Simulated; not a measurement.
# Se2CrKS, PBE0: a self-consistent calculation at fixed positions

Program: an electronic-structure code (development build), plane waves with its own PAW datasets. The cell is a crystal's, with a point defect. It was generated, and needn't be a real material.

## Input

Lengths are in Å, energies in eV and positions fractional. Keys for the starting density, mixing and convergence are left out.

```yaml
crystal:
  lattice:
    - [-0.018553, 4.00948, 0.094309]
    - [3.582827, -2.020809, -0.125353]
    - [-1.023166, 1.826686, -7.590481]
  atoms:
    - { symbol: Se, position: [0.765193, 0.717678, 0.174341], spin: 0.0 }
    - { symbol: Se, position: [0.214607, 0.268768, 0.821908], spin: 0.0 }
    - { symbol: Cr, position: [0.489587, 0.003695, 0.007911], spin: 3.0 }
    - { symbol: K, position: [0.998153, 0.485597, 0.492677], spin: 0.0 }
    - { symbol: S, position: [0.734874, 0.393145, 0.833971], spin: 0.0 }
kpoints:
  mp_grid: { grid: [5, 5, 3], shift: [0, 0, 0] }
magnetization:
  spin_polarized: true
scf:
  occupations: { method: fermi_dirac }
hamiltonian:
  pseudopotentials: { kind: paw }
  xc: pbe0
basis:
  ecutwfc: 420
```

## Result

- Free energy: -16758.0775 eV per cell, -3351.6155 eV per atom (its zero depends on the PAW datasets)
- Energy extrapolated to zero smearing: -16758.0757 eV per cell
- Valence electrons: 61
- k-points at the start of the run: 38
- Spin: collinear
- Total spin moment of the cell: about 3.1 μB

Electrons near each atom are the smooth valence density's integral over a sphere (radii in Å: Se 1.40, Cr 1.40, K 1.40, S 1.32). The spheres may overlap, only waves up to 11 Å⁻¹ are summed, and the values aren't ionic charges. The spin moments are the program's own, from other spheres that don't overlap.

| Atom | Electrons | Spin moment, μB |
|---|---|---|
| Se 1 | 15.08 | -0.16 |
| Se 2 | 15.84 | -0.05 |
| Cr 3 | 13.47 | 2.84 |
| K 4 | 7.88 | 0.00 |
| S 5 | 6.39 | -0.07 |

Long-wave Fourier components of the smooth valence density, as its integral over the cell times exp(-iG·r), in electrons:

| h k l | d, Å | Re | Im |
|---|---|---|---|
| 0 0 1 | 7.652 | 21.1 | 3.60 |
| 0 0 2 | 3.826 | -0.27 | 2.21 |
| 0 1 0 | 3.553 | -1.88 | -2.99 |
| 1 0 0 | 3.453 | -0.98 | 2.98 |
| 1 -1 1 | 3.433 | 0.35 | -3.48 |
| 1 -1 0 | 3.413 | 4.93 | -2.68 |
| 0 1 -1 | 3.367 | -9.68 | 0.91 |
| 1 0 1 | 3.315 | 3.79 | 2.53 |
| 0 1 1 | 3.094 | 33.2 | -1.72 |
| 1 0 -1 | 3.003 | -29.9 | -0.29 |
| 1 -1 2 | 2.911 | -29.1 | -0.89 |
| 1 -1 -1 | 2.875 | 8.20 | -1.53 |
| 0 1 -2 | 2.759 | -10.4 | 2.58 |
| 1 0 2 | 2.749 | 8.09 | 0.65 |

This state isn't known to be the ground state. A hybrid can settle in a wrong state on a partly filled d or f shell, so these values are doubtful.
